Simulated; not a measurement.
# SnSe4Cu2Hg, r2SCAN +U: a self-consistent calculation at fixed positions

Program: an electronic-structure code (development build), plane waves with its own PAW datasets. The cell is strained, with displaced atoms. It was generated, and needn't be a real material.

## Input

Lengths are in Å, energies in eV and positions fractional. Keys for the starting density, mixing and convergence are left out.

```yaml
crystal:
  lattice:
    - [0.088079, 6.012481, 0.005248]
    - [5.990627, 0.088079, -0.013157]
    - [3.05224, 3.04514, -5.854616]
  atoms:
    - { symbol: Sn, position: [0.492483, 0.466303, 0.024511] }
    - { symbol: Se, position: [0.379285, 0.411583, 0.724936] }
    - { symbol: Se, position: [0.583239, 0.121341, 0.280159] }
    - { symbol: Se, position: [0.862624, 0.861462, 0.727566] }
    - { symbol: Se, position: [0.133399, 0.627643, 0.231882] }
    - { symbol: Cu, position: [0.754089, 0.237827, 0.491235] }
    - { symbol: Cu, position: [0.24871, 0.75722, 0.502016] }
    - { symbol: Hg, position: [0.984573, 0.003334, 0.989834] }
kpoints:
  mp_grid: { grid: [4, 4, 3], shift: [0.5, 0.5, 0.5] }
magnetization:
  spin_polarized: false
scf:
  occupations: { method: fermi_dirac }
  lower_state_search: "off"
hamiltonian:
  pseudopotentials: { kind: paw }
  xc: r2scan
  hubbard:
    projectors: all-electron-ortho-atomic
    sites: [{ species: Cu, l: d, u_eff: 1.35 }]
basis:
  ecutwfc: 500
```

## Result

- Free energy: -55043.0497 eV per cell, -6880.3812 eV per atom (its zero depends on the PAW datasets)
- Energy extrapolated to zero smearing: -55043.0468 eV per cell
- Valence electrons: 136
- k-points at the start of the run: 24
- Spin: not polarised

Electrons near each atom are the smooth valence density's integral over a sphere (radii in Å: Sn 1.40, Se 1.40, Cu 1.40, Hg 1.40). The spheres may overlap, only waves up to 11 Å⁻¹ are summed, and the values aren't ionic charges.

| Atom | Electrons |
|---|---|
| Sn 1 | 12.32 |
| Se 2 | 15.03 |
| Se 3 | 15.20 |
| Se 4 | 15.07 |
| Se 5 | 15.10 |
| Cu 6 | 18.36 |
| Cu 7 | 18.51 |
| Hg 8 | 18.54 |

Eigenvalues of the Hubbard occupation matrices (for one spin):

- Cu 6 3d: 0.98 0.99 0.99 0.99 0.99
- Cu 7 3d: 0.97 0.98 0.98 0.99 0.99

Long-wave Fourier components of the smooth valence density, as the integral over the cell of the density times exp(-iG·r), in electrons:

| h k l | d, Å | Re | Im |
|---|---|---|---|
| 0 0 1 | 5.851 | -11.5 | -1.31 |
| 1 0 0 | 5.351 | 2.35 | -1.34 |
| 1 0 1 | 5.342 | 5.25 | 2.98 |
| 0 1 1 | 5.341 | -2.81 | -0.48 |
| 0 1 0 | 5.322 | 5.49 | 1.04 |
| 1 1 1 | 4.306 | -6.76 | 1.55 |
| 1 -1 0 | 4.181 | -7.40 | 0.88 |
| 1 1 2 | 3.471 | 59.9 | -42.2 |
| 1 1 0 | 3.465 | 52.0 | 49.9 |
| 1 -1 -1 | 3.409 | 55.0 | -46.4 |
| 1 -1 1 | 3.395 | 45.4 | 45.6 |
| 0 1 2 | 3.275 | 16.2 | 4.97 |
| 1 0 -1 | 3.275 | 10.0 | -4.59 |
| 1 0 2 | 3.269 | 1.68 | 2.39 |

This state isn't known to be the ground state.
